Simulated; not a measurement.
# Si4Co4Ca2, r2SCAN: a self-consistent calculation at fixed positions

Program: an electronic-structure code (development build), plane waves with its own PAW datasets. The cell is a known structure type with other elements put in, then strained and with its atoms displaced. It was generated, and needn't be a real material.

## Input

Lengths are in Å, energies in eV and positions fractional. Keys for the starting density, mixing and convergence are left out.

```yaml
crystal:
  lattice:
    - [0.02832, 4.913376, 3.017431]
    - [0.057366, -4.901589, 2.998864]
    - [5.48327, -0.022723, -2.929949]
  atoms:
    - { symbol: Si, position: [0.310492, 0.679268, 0.002851] }
    - { symbol: Si, position: [0.666166, 0.329524, 0.002336] }
    - { symbol: Si, position: [0.441134, 0.581532, 0.501006] }
    - { symbol: Si, position: [0.067567, 0.915103, 0.497502] }
    - { symbol: Co, position: [0.356788, 0.365312, 0.732272] }
    - { symbol: Co, position: [0.614192, 0.630319, 0.252004] }
    - { symbol: Co, position: [0.376074, 0.873597, 0.746769] }
    - { symbol: Co, position: [0.122565, 0.601771, 0.230297] }
    - { symbol: Ca, position: [0.002032, 0.008043, 0.009923] }
    - { symbol: Ca, position: [0.752019, 0.253179, 0.499567] }
kpoints:
  mp_grid: { grid: [4, 4, 3], shift: [0.5, 0.5, 0.5] }
magnetization:
  spin_polarized: false
scf:
  occupations: { method: gaussian, width: 0.025 }
  lower_state_search: "off"
hamiltonian:
  pseudopotentials: { kind: paw }
  xc: r2scan
basis:
  ecutwfc: 500
```

## Result

- Free energy: -26729.5569 eV per cell, -2672.9557 eV per atom (its zero depends on the PAW datasets)
- Energy extrapolated to zero smearing: -26729.5557 eV per cell
- Valence electrons: 104
- k-points at the start of the run: 24
- Spin: not polarised

Electrons near each atom are the smooth valence density's integral over a sphere (radii in Å: Si 1.40, Co 1.39, Ca 1.40). The spheres may overlap, only waves up to 11 Å⁻¹ are summed, and the values aren't ionic charges.

| Atom | Electrons |
|---|---|
| Si 1 | 4.15 |
| Si 2 | 3.81 |
| Si 3 | 4.16 |
| Si 4 | 3.82 |
| Co 5 | 17.21 |
| Co 6 | 17.39 |
| Co 7 | 17.23 |
| Co 8 | 17.36 |
| Ca 9 | 8.40 |
| Ca 10 | 8.40 |

Long-wave Fourier components of the smooth valence density, as its integral over the cell times exp(-iG·r), in electrons:

| h k l | d, Å | Re | Im |
|---|---|---|---|
| 0 0 1 | 5.524 | -0.34 | -0.64 |
| 1 -1 0 | 4.907 | 0.06 | 4.37 |
| 1 0 0 | 4.696 | -15.1 | -17.4 |
| 0 1 0 | 4.694 | -16.6 | 13.9 |
| 1 0 -1 | 4.621 | -13.5 | 13.9 |
| 0 1 -1 | 4.597 | -15.2 | -15.4 |
| 1 -1 -1 | 3.680 | 3.32 | 0.92 |
| 1 -1 1 | 3.658 | 7.84 | -0.35 |
| 0 1 1 | 3.029 | 21.6 | 25.1 |
| 1 0 1 | 3.023 | 25.4 | -21.6 |
| 1 1 -1 | 3.007 | -0.02 | 1.57 |
| 1 0 -2 | 2.964 | 27.0 | 24.3 |
| 0 1 -2 | 2.952 | 22.3 | -24.2 |
| 2 -1 0 | 2.791 | -9.07 | 8.67 |

This state isn't known to be the ground state.
